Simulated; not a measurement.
# K2Cl6, r2SCAN: a self-consistent calculation at fixed positions

Program: an electronic-structure code (development build), plane waves with its own PAW datasets. The cell is a crystal's, with a point defect. It was generated, and needn't be a real material.

## Input

Lengths are in Å, energies in eV and positions fractional. Keys for the starting density, mixing and convergence are left out.

```yaml
crystal:
  lattice:
    - [-0.022589, 5.148531, 5.149564]
    - [5.114048, -0.021985, 5.148961]
    - [5.070016, 5.103896, 0.022047]
  atoms:
    - { symbol: K, position: [0.260565, 0.226021, 0.270461] }
    - { symbol: K, position: [0.769491, 0.742359, 0.756674] }
    - { symbol: Cl, position: [0.760486, 0.211531, 0.272617] }
    - { symbol: Cl, position: [0.238582, 0.749817, 0.228161] }
    - { symbol: Cl, position: [0.232392, 0.76264, 0.761634] }
    - { symbol: Cl, position: [0.758552, 0.239728, 0.754919] }
    - { symbol: Cl, position: [0.263143, 0.241074, 0.751658] }
    - { symbol: Cl, position: [0.776638, 0.762524, 0.250505] }
kpoints:
  mp_grid: { grid: [3, 3, 3], shift: [0.5, 0.5, 0.5] }
magnetization:
  spin_polarized: false
scf:
  occupations: { method: cold, width: 0.0405 }
  lower_state_search: "off"
hamiltonian:
  pseudopotentials: { kind: paw }
  xc: r2scan
basis:
  ecutwfc: 500
```

## Result

- Free energy: -9590.5820 eV per cell, -1198.8228 eV per atom (its zero depends on the PAW datasets)
- Energy extrapolated to zero smearing: -9590.5784 eV per cell
- Valence electrons: 60
- k-points at the start of the run: 14
- Spin: not polarised

Electrons near each atom are the smooth valence density's integral over a sphere (radii in Å: K 1.40, Cl 1.28). The spheres may overlap, only waves up to 11 Å⁻¹ are summed, and the values aren't ionic charges.

| Atom | Electrons |
|---|---|
| K 1 | 7.77 |
| K 2 | 7.77 |
| Cl 3 | 5.94 |
| Cl 4 | 5.94 |
| Cl 5 | 5.95 |
| Cl 6 | 5.95 |
| Cl 7 | 5.95 |
| Cl 8 | 5.94 |

Long-wave Fourier components of the smooth valence density, as its integral over the cell times exp(-iG·r), in electrons:

| h k l | d, Å | Re | Im |
|---|---|---|---|
| 1 0 0 | 5.945 | 2.67 | -0.08 |
| 0 1 0 | 5.944 | 3.79 | 0.20 |
| 1 1 1 | 5.910 | 2.48 | -0.01 |
| 0 0 1 | 5.877 | -0.05 | 0.19 |
| 1 1 0 | 5.138 | -2.72 | 3.04 |
| 1 0 1 | 5.137 | -2.70 | -0.57 |
| 0 1 1 | 5.103 | -2.82 | 0.84 |
| 1 -1 0 | 3.644 | 2.98 | -2.51 |
| 2 1 1 | 3.641 | 3.27 | -0.48 |
| 1 2 1 | 3.628 | 3.20 | 1.95 |
| 0 1 -1 | 3.625 | 2.44 | 3.89 |
| 1 0 -1 | 3.613 | 3.04 | -0.61 |
| 1 1 2 | 3.597 | 2.93 | -3.47 |
| 2 0 1 | 3.110 | 0.43 | -0.33 |

This state isn't known to be the ground state.
